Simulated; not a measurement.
# Li2K2Se2, r2SCAN: a self-consistent calculation at fixed positions

Program: an electronic-structure code (development build), plane waves with its own PAW datasets. The cell is strained, with displaced atoms. It was generated, and needn't be a real material.

## Input

Lengths are in Å, energies in eV and positions fractional. Keys for the starting density, mixing and convergence are left out.

```yaml
crystal:
  lattice:
    - [4.649108, 0.068123, 0.127969]
    - [0.068123, 4.549543, 0.015569]
    - [0.205142, 0.024957, 7.49946]
  atoms:
    - { symbol: Li, position: [0.766887, 0.229558, 0.016169] }
    - { symbol: Li, position: [0.283435, 0.794206, 0.023952] }
    - { symbol: K, position: [0.321052, 0.25159, 0.648761] }
    - { symbol: K, position: [0.795717, 0.755898, 0.314352] }
    - { symbol: Se, position: [0.219346, 0.226938, 0.207686] }
    - { symbol: Se, position: [0.707568, 0.666764, 0.789343] }
kpoints:
  mp_grid: { grid: [4, 4, 3], shift: [0.0, 0.5, 0.5] }
magnetization:
  spin_polarized: false
scf:
  occupations: { method: gaussian, width: 0.162 }
  lower_state_search: "off"
hamiltonian:
  pseudopotentials: { kind: paw }
  xc: r2scan
basis:
  ecutwfc: 500
```

## Result

- Free energy: -14459.0974 eV per cell, -2409.8496 eV per atom (its zero depends on the PAW datasets)
- Energy extrapolated to zero smearing: -14459.0974 eV per cell
- Valence electrons: 56
- k-points at the start of the run: 24
- Spin: not polarised

Electrons near each atom are the smooth valence density's integral over a sphere (radii in Å: Li 1.40, K 1.40, Se 1.40). The spheres may overlap, only waves up to 11 Å⁻¹ are summed, and the values aren't ionic charges.

| Atom | Electrons |
|---|---|
| Li 1 | 2.59 |
| Li 2 | 2.66 |
| K 3 | 7.85 |
| K 4 | 7.87 |
| Se 5 | 15.11 |
| Se 6 | 15.04 |

Long-wave Fourier components of the smooth valence density, as the integral over the cell of the density times exp(-iG·r), in electrons:

| h k l | d, Å | Re | Im |
|---|---|---|---|
| 0 0 1 | 7.491 | 5.11 | -1.41 |
| 1 0 0 | 4.642 | -2.21 | 0.17 |
| 0 1 0 | 4.548 | -3.74 | -1.75 |
| 1 0 1 | 4.046 | -14.0 | -8.72 |
| 0 1 1 | 3.897 | -12.6 | -7.79 |
| 0 1 -1 | 3.878 | 11.9 | 8.88 |
| 1 0 -1 | 3.853 | 14.7 | 10.0 |
| 0 0 2 | 3.745 | -23.8 | -2.82 |
| 1 1 0 | 3.297 | -25.7 | -8.89 |
| 1 -1 0 | 3.202 | 28.8 | -5.61 |
| 1 1 1 | 3.067 | 7.10 | -2.81 |
| 1 0 2 | 2.996 | -18.3 | -1.22 |
| 1 -1 1 | 2.981 | 0.96 | 0.84 |
| 1 1 -1 | 2.971 | -0.11 | -8.41 |

This state isn't known to be the ground state.
